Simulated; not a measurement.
# Ir2Y4, a composed functional: a self-consistent calculation at fixed positions

Program: an electronic-structure code (development build), plane waves with its own PAW datasets. The cell is a known structure type with other elements put in, at an estimated volume. It was generated, and needn't be a real material.

## Input

Lengths are in Å, energies in eV and positions fractional. Keys for the starting density, mixing and convergence are left out.

```yaml
crystal:
  lattice:
    - [6.03315249, 0.0, 0.0]
    - [0.0, 6.03315249, 0.0]
    - [0.0, 0.0, 4.22994237]
  atoms:
    - { symbol: Ir, position: [0.0, 0.0, 0.0], spin: 1.0 }
    - { symbol: Ir, position: [0.5, 0.5, 0.5], spin: 1.0 }
    - { symbol: "Y", position: [0.3077, 0.3077, 0.0] }
    - { symbol: "Y", position: [0.1923, 0.8077, 0.5] }
    - { symbol: "Y", position: [0.6923, 0.6923, 0.0] }
    - { symbol: "Y", position: [0.8077, 0.1923, 0.5] }
kpoints:
  mp_grid: { grid: [2, 2, 3], shift: [0, 0, 0] }
magnetization:
  spin_polarized: true
scf:
  occupations: { method: fermi_dirac, width: 0.012 }
hamiltonian:
  pseudopotentials: { kind: paw }
  xc:
    exchange: pbe
    correlation: pbe
    exx: { coeff: 0.146, omega: 0.305 }
basis:
  ecutwfc: 420
```

## Result

The hybrid ran on the mesh above. Its free energy and density were then corrected to a 3×3×4 mesh, by adding the change that a PBE run showed between the two meshes.

- Free energy: -39275.7387 eV per cell, -6545.9565 eV per atom (its zero depends on the PAW datasets)
- Valence electrons: 78
- k-points at the start of the run: 6
- Spin: collinear, with every site's spin moment under 0.01 μB

Electrons near each atom are the smooth valence density's integral over a sphere (radii in Å: Ir 1.40, Y 1.40). The spheres may overlap, only waves up to 11 Å⁻¹ are summed, and the values aren't ionic charges.

| Atom | Electrons |
|---|---|
| Ir 1 | 16.37 |
| Ir 2 | 16.37 |
| Y 3 | 9.07 |
| Y 4 | 9.07 |
| Y 5 | 9.07 |
| Y 6 | 9.07 |

Long-wave Fourier components of the smooth valence density, as its integral over the cell times exp(-iG·r), in electrons:

| h k l | d, Å | Re | Im |
|---|---|---|---|
| 1 1 0 | 4.266 | 29.8 | 0.00 |
| 1 -1 0 | 4.266 | 29.8 | 0.00 |
| 0 1 1 | 3.463 | 14.2 | 0.00 |
| 0 1 -1 | 3.463 | 14.2 | 0.00 |
| 1 0 1 | 3.463 | 14.2 | 0.00 |
| 1 0 -1 | 3.463 | 14.2 | 0.00 |
| 0 2 0 | 3.017 | 4.29 | 0.00 |
| 2 0 0 | 3.017 | 4.29 | 0.00 |
| 1 1 1 | 3.004 | -18.3 | 0.00 |
| 1 1 -1 | 3.004 | -18.3 | 0.00 |
| 1 -1 1 | 3.004 | 18.3 | 0.00 |
| 1 -1 -1 | 3.004 | 18.3 | 0.00 |
| 1 2 0 | 2.698 | 11.4 | 0.00 |
| 1 -2 0 | 2.698 | -11.4 | 0.00 |

This state isn't known to be the ground state.
